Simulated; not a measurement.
# ZnBr2, BLYP: a self-consistent calculation at fixed positions

Program: an electronic-structure code (development build), plane waves with its own PAW datasets. The cell is strained, with displaced atoms. It was generated, and needn't be a real material.

## Input

Lengths are in Å, energies in eV and positions fractional. Keys for the starting density, mixing and convergence are left out.

```yaml
crystal:
  lattice:
    - [3.9557, -0.014052, 0.048466]
    - [-1.990019, 3.460722, -0.010402]
    - [0.085305, -2.277025, 6.390874]
  atoms:
    - { symbol: Zn, position: [0.067976, 0.071589, 0.979154] }
    - { symbol: Br, position: [0.205064, 0.570637, 0.772278] }
    - { symbol: Br, position: [0.80145, 0.527729, 0.237385] }
kpoints:
  mp_grid: { grid: [5, 6, 3], shift: [0.5, 0.5, 0.0] }
magnetization:
  spin_polarized: false
scf:
  occupations: { method: fermi_dirac }
  lower_state_search: "off"
hamiltonian:
  pseudopotentials: { kind: paw }
  xc: blyp
basis:
  ecutwfc: 420
```

## Result

- Free energy: -8920.2980 eV per cell, -2973.4327 eV per atom (its zero depends on the PAW datasets)
- Energy extrapolated to zero smearing: -8920.2980 eV per cell
- Valence electrons: 26
- k-points at the start of the run: 45
- Spin: not polarised

Electrons near each atom are the smooth valence density's integral over a sphere (radii in Å: Zn 1.40, Br 1.40). The spheres may overlap, only waves up to 11 Å⁻¹ are summed, and the values aren't ionic charges.

| Atom | Electrons |
|---|---|
| Zn 1 | 10.96 |
| Br 2 | 6.11 |
| Br 3 | 6.02 |

Long-wave Fourier components of the smooth valence density, as its integral over the cell times exp(-iG·r), in electrons:

| h k l | d, Å | Re | Im |
|---|---|---|---|
| 0 0 1 | 6.399 | 11.9 | 1.29 |
| 0 1 -1 | 3.394 | 7.59 | -4.90 |
| 1 0 0 | 3.383 | 10.1 | -3.69 |
| 1 -1 0 | 3.379 | 5.97 | -0.66 |
| 1 -1 1 | 3.258 | 2.53 | -0.29 |
| 0 1 0 | 3.258 | 1.61 | -1.81 |
| 0 0 2 | 3.199 | 2.18 | 2.62 |
| 1 0 -1 | 3.197 | 1.50 | -4.66 |
| 1 0 1 | 2.820 | 12.7 | -2.62 |
| 0 1 -2 | 2.792 | 10.8 | -6.50 |
| 1 -1 -1 | 2.775 | 11.9 | 0.43 |
| 1 -1 2 | 2.585 | 8.21 | 2.34 |
| 0 1 1 | 2.578 | 6.27 | -2.06 |
| 1 0 -2 | 2.523 | 3.83 | -4.93 |

This state isn't known to be the ground state.
